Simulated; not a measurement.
# LaFeGe3, r2SCAN0: a self-consistent calculation at fixed positions

Program: an electronic-structure code (development build), plane waves with its own PAW datasets. The cell is strained, with displaced atoms. It was generated, and needn't be a real material.

## Input

Lengths are in Å, energies in eV and positions fractional. Keys for the starting density, mixing and convergence are left out.

```yaml
crystal:
  lattice:
    - [-0.085278, 4.180959, -0.053469]
    - [4.533115, -0.085278, 0.084072]
    - [2.127901, 2.108906, -5.014358]
  atoms:
    - { symbol: La, position: [0.001172, 0.985635, 0.99596] }
    - { symbol: Fe, position: [0.666782, 0.657781, 0.674906] }
    - { symbol: Ge, position: [0.440865, 0.421287, 0.138003] }
    - { symbol: Ge, position: [0.767951, 0.277149, 0.484959] }
    - { symbol: Ge, position: [0.252623, 0.745911, 0.491868] }
kpoints:
  mp_grid: { grid: [3, 3, 2], shift: [0, 0, 0] }
magnetization:
  spin_polarized: false
scf:
  occupations: { method: fermi_dirac, width: 0.0163 }
hamiltonian:
  pseudopotentials: { kind: paw }
  xc: r2scan0
basis:
  ecutwfc: 500
```

## Result

The hybrid ran on the mesh above. Its free energy and density were then corrected to a 5×4×4 mesh, by adding the change that an r2SCAN run showed between the two meshes.

- Free energy: -23654.4559 eV per cell, -4730.8912 eV per atom (its zero depends on the PAW datasets)
- Valence electrons: 69
- k-points at the start of the run: 10
- Spin: not polarised

Electrons near each atom are the smooth valence density's integral over a sphere (radii in Å: La 1.40, Fe 1.40, Ge 1.40). The spheres may overlap, only waves up to 11 Å⁻¹ are summed, and the values aren't ionic charges.

| Atom | Electrons |
|---|---|
| La 1 | 8.17 |
| Fe 2 | 16.17 |
| Ge 3 | 13.06 |
| Ge 4 | 13.02 |
| Ge 5 | 13.12 |

Long-wave Fourier components of the smooth valence density, as the integral over the cell of the density times exp(-iG·r), in electrons:

| h k l | d, Å | Re | Im |
|---|---|---|---|
| 0 0 1 | 5.026 | -15.3 | 1.89 |
| 0 1 0 | 4.187 | -13.4 | 6.67 |
| 0 1 1 | 4.073 | -9.38 | -6.86 |
| 1 0 1 | 3.891 | -11.7 | -5.71 |
| 1 0 0 | 3.826 | -10.1 | 7.27 |
| 1 -1 0 | 3.131 | 6.05 | -2.47 |
| 1 1 1 | 3.013 | 5.92 | 1.71 |
| 0 1 -1 | 2.742 | 14.4 | -7.89 |
| 1 -1 1 | 2.711 | 22.0 | 3.52 |
| 0 1 2 | 2.647 | 9.77 | 8.36 |
| 1 0 2 | 2.645 | 11.9 | 7.85 |
| 1 -1 -1 | 2.607 | 21.8 | -4.54 |
| 1 1 0 | 2.593 | 21.2 | -4.75 |
| 1 0 -1 | 2.584 | 9.21 | -7.80 |

This state isn't known to be the ground state. Spin polarisation was switched off, and a magnetic state may lie much lower.
